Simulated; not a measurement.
# Na4HgP2, r2SCAN: a self-consistent calculation at fixed positions

Program: an electronic-structure code (development build), plane waves with its own PAW datasets. The cell matches entry 7222946 of the Crystallography Open Database, at 1.032 times its volume per atom.

## Input

Lengths are in Å, energies in eV and positions fractional. Keys for the starting density, mixing and convergence are left out.

```yaml
crystal:
  lattice:
    - [5.061539, 0.0, 0.0]
    - [-2.53077, 4.383427, 0.0]
    - [0.0, -2.922281, 8.573013]
  atoms:
    - { symbol: Na, position: [0.2075, 0.415, 0.6225] }
    - { symbol: Na, position: [0.7925, 0.585, 0.3775] }
    - { symbol: Hg, position: [0.0, 0.0, 0.0] }
    - { symbol: P, position: [0.0933, 0.1866, 0.2799] }
    - { symbol: P, position: [0.9067, 0.8134, 0.7201] }
    - { symbol: Na, position: [0.4019, 0.8038, 0.2057] }
    - { symbol: Na, position: [0.5981, 0.1962, 0.7943] }
kpoints:
  mp_grid: { grid: [4, 4, 2], shift: [0.0, 0.5, 0.0] }
magnetization:
  spin_polarized: false
scf:
  occupations: { method: fermi_dirac }
  lower_state_search: "off"
hamiltonian:
  pseudopotentials: { kind: paw }
  xc: r2scan
basis:
  ecutwfc: 500
```

## Result

- Free energy: -21303.8977 eV per cell, -3043.4140 eV per atom (its zero depends on the PAW datasets)
- Energy extrapolated to zero smearing: -21303.8976 eV per cell
- Valence electrons: 66
- k-points at the start of the run: 12
- Spin: not polarised

Electrons near each atom are the smooth valence density's integral over a sphere (radii in Å: Na 1.40, Hg 1.40, P 1.39). The spheres may overlap, only waves up to 11 Å⁻¹ are summed, and the values aren't ionic charges.

| Atom | Electrons |
|---|---|
| Na 1 | 8.24 |
| Na 2 | 8.24 |
| Hg 3 | 18.73 |
| P 4 | 4.45 |
| P 5 | 4.45 |
| Na 6 | 8.25 |
| Na 7 | 8.25 |

Long-wave Fourier components of the smooth valence density, as its integral over the cell times exp(-iG·r), in electrons:

| h k l | d, Å | Re | Im |
|---|---|---|---|
| 0 0 1 | 8.573 | 9.44 | 0.00 |
| 0 1 -1 | 4.321 | 12.9 | 0.00 |
| 1 -1 0 | 4.321 | 12.9 | 0.00 |
| 1 0 0 | 4.321 | 12.9 | 0.00 |
| 0 0 2 | 4.287 | -2.92 | 0.00 |
| 0 1 0 | 4.149 | 9.95 | 0.00 |
| 1 -1 1 | 4.149 | 9.95 | 0.00 |
| 1 0 -1 | 4.149 | 9.95 | 0.00 |
| 0 1 -2 | 3.622 | 6.43 | 0.00 |
| 1 0 1 | 3.622 | 6.43 | 0.00 |
| 1 -1 -1 | 3.622 | 6.43 | 0.00 |
| 0 1 1 | 3.336 | 36.4 | 0.00 |
| 1 0 -2 | 3.336 | 36.4 | 0.00 |
| 1 -1 2 | 3.336 | 36.4 | 0.00 |

This state isn't known to be the ground state.
